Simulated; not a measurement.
# Ir2Si2Sm, PBE +U: a self-consistent calculation at fixed positions

Program: an electronic-structure code (development build), plane waves with its own PAW datasets. The cell matches entry 1539471 of the Crystallography Open Database, at 1.019 times its volume per atom.

## Input

Lengths are in Å, energies in eV and positions fractional. Keys for the starting density, mixing and convergence are left out.

```yaml
crystal:
  lattice:
    - [0.0, 4.088239, 0.0]
    - [4.088239, 0.0, 0.0]
    - [2.04412, 2.04412, -5.039109]
  atoms:
    - { symbol: Ir, position: [0.75, 0.25, 0.5], spin: 1.0 }
    - { symbol: Ir, position: [0.25, 0.75, 0.5], spin: -1.0 }
    - { symbol: Si, position: [0.375, 0.375, 0.25] }
    - { symbol: Si, position: [0.625, 0.625, 0.75] }
    - { symbol: Sm, position: [0.0, 0.0, 0.0], spin: -5.0 }
kpoints:
  mp_grid: { grid: [5, 5, 4], shift: [0.5, 0.5, 0.0] }
magnetization:
  spin_polarized: true
scf:
  occupations: { method: gaussian, width: 0.0176 }
hamiltonian:
  pseudopotentials: { kind: paw }
  xc: pbe
  hubbard:
    sites: [{ species: Sm, l: f, u_eff: 4.5 }]
    projectors: all-electron-ortho-atomic
basis:
  ecutwfc: 420
```

## Result

- Free energy: -33390.8461 eV per cell, -6678.1692 eV per atom (its zero depends on the PAW datasets)
- Energy extrapolated to zero smearing: -33390.8459 eV per cell
- Valence electrons: 58
- k-points at the start of the run: 33
- Spin: collinear
- Total spin moment of the cell: about -5.8 μB

Electrons near each atom are the smooth valence density's integral over a sphere (radii in Å: Ir 1.40, Si 1.40, Sm 1.40). The spheres may overlap, only waves up to 11 Å⁻¹ are summed, and the values aren't ionic charges. The spin moments are the program's own, from other spheres that don't overlap.

| Atom | Electrons | Spin moment, μB |
|---|---|---|
| Ir 1 | 16.27 | 0.03 |
| Ir 2 | 16.27 | 0.03 |
| Si 3 | 4.01 | 0.01 |
| Si 4 | 4.01 | 0.01 |
| Sm 5 | 13.85 | -5.66 |

Eigenvalues of the Hubbard occupation matrices (spin up; spin down):

- Sm 5 4f: 0.00 0.00 0.00 0.00 0.00 0.01 0.01; 0.01 0.76 0.98 0.98 0.99 0.99 0.99

Long-wave Fourier components of the smooth valence density, as its integral over the cell times exp(-iG·r), in electrons:

| h k l | d, Å | Re | Im |
|---|---|---|---|
| 0 0 1 | 5.039 | -15.3 | 0.00 |
| 0 1 1 | 3.788 | 8.10 | 0.00 |
| 1 0 1 | 3.788 | 8.10 | 0.00 |
| 0 1 0 | 3.788 | 8.10 | 0.00 |
| 1 0 0 | 3.788 | 8.10 | 0.00 |
| 1 1 1 | 2.891 | -8.83 | 0.00 |
| 1 -1 0 | 2.891 | -8.83 | 0.00 |
| 0 1 2 | 2.595 | 8.45 | 0.00 |
| 0 1 -1 | 2.595 | 8.46 | 0.00 |
| 1 0 2 | 2.595 | 8.45 | 0.00 |
| 1 0 -1 | 2.595 | 8.46 | 0.00 |
| 0 0 2 | 2.520 | 22.2 | 0.00 |
| 1 1 0 | 2.507 | 23.4 | 0.00 |
| 1 1 2 | 2.507 | 23.4 | 0.00 |

This state isn't known to be the ground state. An open f shell has many self-consistent states, and a run often ends in a higher one.
